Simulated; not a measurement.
# MgCl2, Hartree-Fock: a self-consistent calculation at fixed positions

Program: an electronic-structure code (development build), plane waves with its own PAW datasets. The cell is a known structure type with other elements put in, at an estimated volume. It was generated, and needn't be a real material.

## Input

Lengths are in Å, energies in eV and positions fractional. Keys for the starting density, mixing and convergence are left out.

```yaml
crystal:
  lattice:
    - [3.615636, 0.0, 0.0]
    - [-1.807818, 3.131236, 0.0]
    - [0.0, 0.0, 5.940652]
  atoms:
    - { symbol: Mg, position: [0.0, 0.0, 0.0] }
    - { symbol: Cl, position: [0.33333, 0.66667, 0.25] }
    - { symbol: Cl, position: [0.66667, 0.33333, 0.75] }
kpoints:
  mp_grid: { grid: [4, 4, 2], shift: [0, 0, 0] }
magnetization:
  spin_polarized: false
scf:
  occupations: { method: gaussian, width: 0.0957 }
hamiltonian:
  pseudopotentials: { kind: paw }
  xc: hf
basis:
  ecutwfc: 420
```

## Result

The hybrid ran on the mesh above. Its free energy and density were then corrected to a 6×6×3 mesh, by adding the change that a PBE run showed between the two meshes.

- Free energy: -4049.8474 eV per cell, -1349.9491 eV per atom (its zero depends on the PAW datasets)
- Valence electrons: 24
- k-points at the start of the run: 8
- Spin: not polarised

Electrons near each atom are the smooth valence density's integral over a sphere (radii in Å: Mg 1.40, Cl 1.28). The spheres may overlap, only waves up to 11 Å⁻¹ are summed, and the values aren't ionic charges.

| Atom | Electrons |
|---|---|
| Mg 1 | 8.83 |
| Cl 2 | 6.31 |
| Cl 3 | 6.31 |

Long-wave Fourier components of the smooth valence density, as its integral over the cell times exp(-iG·r), in electrons:

| h k l | d, Å | Re | Im |
|---|---|---|---|
| 0 0 1 | 5.941 | 8.67 | 0.00 |
| 0 1 0 | 3.131 | 3.38 | 0.00 |
| 1 0 0 | 3.131 | 3.38 | 0.00 |
| 1 -1 0 | 3.131 | 3.38 | 0.00 |
| 0 0 2 | 2.970 | 0.04 | 0.00 |
| 0 1 1 | 2.770 | 12.2 | 0.00 |
| 0 1 -1 | 2.770 | 1.32 | 0.00 |
| 1 0 1 | 2.770 | 1.32 | 0.00 |
| 1 0 -1 | 2.770 | 12.2 | 0.00 |
| 1 -1 1 | 2.770 | 12.2 | 0.00 |
| 1 -1 -1 | 2.770 | 1.32 | 0.00 |
| 0 1 2 | 2.155 | 7.94 | 0.00 |
| 0 1 -2 | 2.155 | 7.63 | 0.00 |
| 1 0 2 | 2.155 | 7.63 | 0.00 |

This state isn't known to be the ground state.
